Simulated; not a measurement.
# Mo2Te2Co2, PBE: a self-consistent calculation at fixed positions

Program: an electronic-structure code (development build), plane waves with its own PAW datasets. The cell matches entry 1521136 of the Crystallography Open Database, at 1.032 times its volume per atom.

## Input

Lengths are in Å, energies in eV and positions fractional. Keys for the starting density, mixing and convergence are left out.

```yaml
crystal:
  lattice:
    - [5.298351, 0.0, 0.0]
    - [0.0, 5.10514, 0.0]
    - [0.0, 0.0, 8.936218]
  atoms:
    - { symbol: Mo, position: [0.0, 0.0, 0.5498] }
    - { symbol: Mo, position: [0.5, 0.5, 0.4502] }
    - { symbol: Te, position: [0.0, 0.0, 0.0127] }
    - { symbol: Te, position: [0.5, 0.5, 0.9873] }
    - { symbol: Co, position: [0.0, 0.5, 0.2725] }
    - { symbol: Co, position: [0.5, 0.0, 0.7275] }
kpoints:
  mp_grid: { grid: [4, 4, 2], shift: [0.0, 0.0, 0.5] }
magnetization:
  spin_polarized: false
scf:
  occupations: { method: fermi_dirac }
  lower_state_search: "off"
hamiltonian:
  pseudopotentials: { kind: paw }
  xc: pbe
basis:
  ecutwfc: 420
```

## Result

- Free energy: -34106.5859 eV per cell, -5684.4310 eV per atom (its zero depends on the PAW datasets)
- Energy extrapolated to zero smearing: -34106.2498 eV per cell
- Valence electrons: 94
- k-points at the start of the run: 9
- Spin: not polarised

Electrons near each atom are the smooth valence density's integral over a sphere (radii in Å: Mo 1.40, Te 1.40, Co 1.39). The spheres may overlap, only waves up to 11 Å⁻¹ are summed, and the values aren't ionic charges.

| Atom | Electrons |
|---|---|
| Mo 1 | 11.91 |
| Mo 2 | 11.91 |
| Te 3 | 13.77 |
| Te 4 | 13.77 |
| Co 5 | 15.79 |
| Co 6 | 15.79 |

Long-wave Fourier components of the smooth valence density, as its integral over the cell times exp(-iG·r), in electrons:

| h k l | d, Å | Re | Im |
|---|---|---|---|
| 0 0 1 | 8.936 | 0.47 | 0.00 |
| 1 0 1 | 4.558 | 0.00 | -24.6 |
| 1 0 -1 | 4.558 | 0.00 | 24.6 |
| 0 0 2 | 4.468 | 12.8 | 0.00 |
| 0 1 1 | 4.433 | 0.00 | 33.1 |
| 0 1 -1 | 4.433 | 0.00 | -33.1 |
| 1 1 0 | 3.676 | 12.5 | 0.00 |
| 1 -1 0 | 3.676 | 12.5 | 0.00 |
| 1 0 2 | 3.416 | 0.00 | -5.60 |
| 1 0 -2 | 3.416 | 0.00 | 5.60 |
| 1 1 1 | 3.400 | 8.19 | 0.00 |
| 1 1 -1 | 3.400 | 8.19 | 0.00 |
| 1 -1 1 | 3.400 | 8.19 | 0.00 |
| 1 -1 -1 | 3.400 | 8.19 | 0.00 |

This state isn't known to be the ground state.
